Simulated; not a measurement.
# N6CdPt, BLYP: a self-consistent calculation at fixed positions

Program: an electronic-structure code (development build), plane waves with its own PAW datasets. The cell is a known structure type with other elements put in, at an estimated volume. It was generated, and needn't be a real material.

## Input

Lengths are in Å, energies in eV and positions fractional. Keys for the starting density, mixing and convergence are left out.

```yaml
crystal:
  lattice:
    - [4.73191, 0.0, 0.0]
    - [-2.365955, 4.097956, 0.0]
    - [-2.365955, 1.365985, 4.506622]
  atoms:
    - { symbol: "N", position: [0.248, 0.085, 0.787] }
    - { symbol: "N", position: [0.915, 0.376, 0.787] }
    - { symbol: "N", position: [0.624, 0.752, 0.787] }
    - { symbol: "N", position: [0.752, 0.915, 0.213] }
    - { symbol: "N", position: [0.085, 0.624, 0.213] }
    - { symbol: "N", position: [0.376, 0.248, 0.213] }
    - { symbol: Cd, position: [0.5, 0.5, 0.5] }
    - { symbol: Pt, position: [0.0, 0.0, 0.0] }
kpoints:
  mp_grid: { grid: [5, 5, 4], shift: [0.5, 0.5, 0.5] }
magnetization:
  spin_polarized: false
scf:
  occupations: { method: fermi_dirac }
  lower_state_search: "off"
hamiltonian:
  pseudopotentials: { kind: paw }
  xc: blyp
basis:
  ecutwfc: 420
```

## Result

- Free energy: -23104.7763 eV per cell, -2888.0970 eV per atom (its zero depends on the PAW datasets)
- Energy extrapolated to zero smearing: -23104.6639 eV per cell
- Valence electrons: 68
- k-points at the start of the run: 50
- Spin: not polarised

Electrons near each atom are the smooth valence density's integral over a sphere (radii in Å: N 1.02, Cd 1.40, Pt 1.40). The spheres may overlap, only waves up to 11 Å⁻¹ are summed, and the values aren't ionic charges.

| Atom | Electrons |
|---|---|
| N 1 | 4.89 |
| N 2 | 4.89 |
| N 3 | 4.89 |
| N 4 | 4.89 |
| N 5 | 4.89 |
| N 6 | 4.89 |
| Cd 7 | 19.61 |
| Pt 8 | 19.99 |

Long-wave Fourier components of the smooth valence density, as its integral over the cell times exp(-iG·r), in electrons:

| h k l | d, Å | Re | Im |
|---|---|---|---|
| 0 0 1 | 4.507 | 3.19 | 0.00 |
| 1 0 0 | 3.922 | -1.40 | 0.00 |
| 1 -1 -1 | 3.922 | -1.40 | 0.00 |
| 0 1 0 | 3.922 | -1.40 | 0.00 |
| 1 0 -1 | 3.504 | 28.2 | 0.00 |
| 0 1 1 | 3.504 | 28.2 | 0.00 |
| 1 -1 0 | 3.504 | 28.2 | 0.00 |
| 1 0 1 | 2.607 | 20.3 | 0.00 |
| 1 -1 -2 | 2.607 | 20.3 | 0.00 |
| 0 1 -1 | 2.607 | 20.3 | 0.00 |
| 2 -1 -1 | 2.366 | 11.6 | 0.00 |
| 1 1 0 | 2.366 | 11.6 | 0.00 |
| 1 -2 -1 | 2.366 | 11.6 | 0.00 |
| 0 1 2 | 2.257 | -3.16 | 0.00 |

This state isn't known to be the ground state.
